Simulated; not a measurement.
# Bi2Sn4, PBE: a self-consistent calculation at fixed positions

Program: an electronic-structure code (development build), plane waves with its own PAW datasets. The cell is a known structure type with other elements put in, at an estimated volume. It was generated, and needn't be a real material.

## Input

Lengths are in Å, energies in eV and positions fractional. Keys for the starting density, mixing and convergence are left out.

```yaml
crystal:
  lattice:
    - [0.0, 4.188959, 4.188959]
    - [4.188959, 0.0, 4.188959]
    - [4.188959, 4.188959, 0.0]
  atoms:
    - { symbol: Bi, position: [0.0, 0.0, 0.0] }
    - { symbol: Bi, position: [0.25, 0.25, 0.25] }
    - { symbol: Sn, position: [0.625, 0.625, 0.625] }
    - { symbol: Sn, position: [0.125, 0.625, 0.625] }
    - { symbol: Sn, position: [0.625, 0.625, 0.125] }
    - { symbol: Sn, position: [0.625, 0.125, 0.625] }
kpoints:
  mp_grid: { grid: [4, 4, 4], shift: [0.0, 0.0, 0.0] }
magnetization:
  spin_polarized: false
scf:
  occupations: { method: fermi_dirac }
  lower_state_search: "off"
hamiltonian:
  pseudopotentials: { kind: paw }
  xc: pbe
basis:
  ecutwfc: 420
```

## Result

- Free energy: -48887.3904 eV per cell, -8147.8984 eV per atom (its zero depends on the PAW datasets)
- Energy extrapolated to zero smearing: -48887.3054 eV per cell
- Valence electrons: 86
- k-points at the start of the run: 8
- Spin: not polarised

Electrons near each atom are the smooth valence density's integral over a sphere (radii in Å: Bi 1.40, Sn 1.40). The spheres may overlap, only waves up to 11 Å⁻¹ are summed, and the values aren't ionic charges.

| Atom | Electrons |
|---|---|
| Bi 1 | 12.75 |
| Bi 2 | 12.75 |
| Sn 3 | 12.34 |
| Sn 4 | 12.34 |
| Sn 5 | 12.34 |
| Sn 6 | 12.34 |

Long-wave Fourier components of the smooth valence density, as its integral over the cell times exp(-iG·r), in electrons:

| h k l | d, Å | Re | Im |
|---|---|---|---|
| 0 0 1 | 4.837 | -4.22 | 4.22 |
| 0 1 0 | 4.837 | -4.22 | 4.22 |
| 1 0 0 | 4.837 | -4.22 | 4.22 |
| 1 1 1 | 4.837 | -4.22 | -4.22 |
| 0 1 -1 | 2.962 | 15.5 | 0.00 |
| 1 0 -1 | 2.962 | 15.5 | 0.00 |
| 1 1 2 | 2.962 | 15.5 | 0.00 |
| 1 2 1 | 2.962 | 15.5 | 0.00 |
| 1 -1 0 | 2.962 | 15.5 | 0.00 |
| 2 1 1 | 2.962 | 15.5 | 0.00 |
| 0 1 2 | 2.526 | 16.1 | 16.1 |
| 0 2 1 | 2.526 | 16.1 | 16.1 |
| 1 0 2 | 2.526 | 16.1 | 16.1 |
| 1 1 -1 | 2.526 | 16.1 | -16.1 |

This state isn't known to be the ground state.
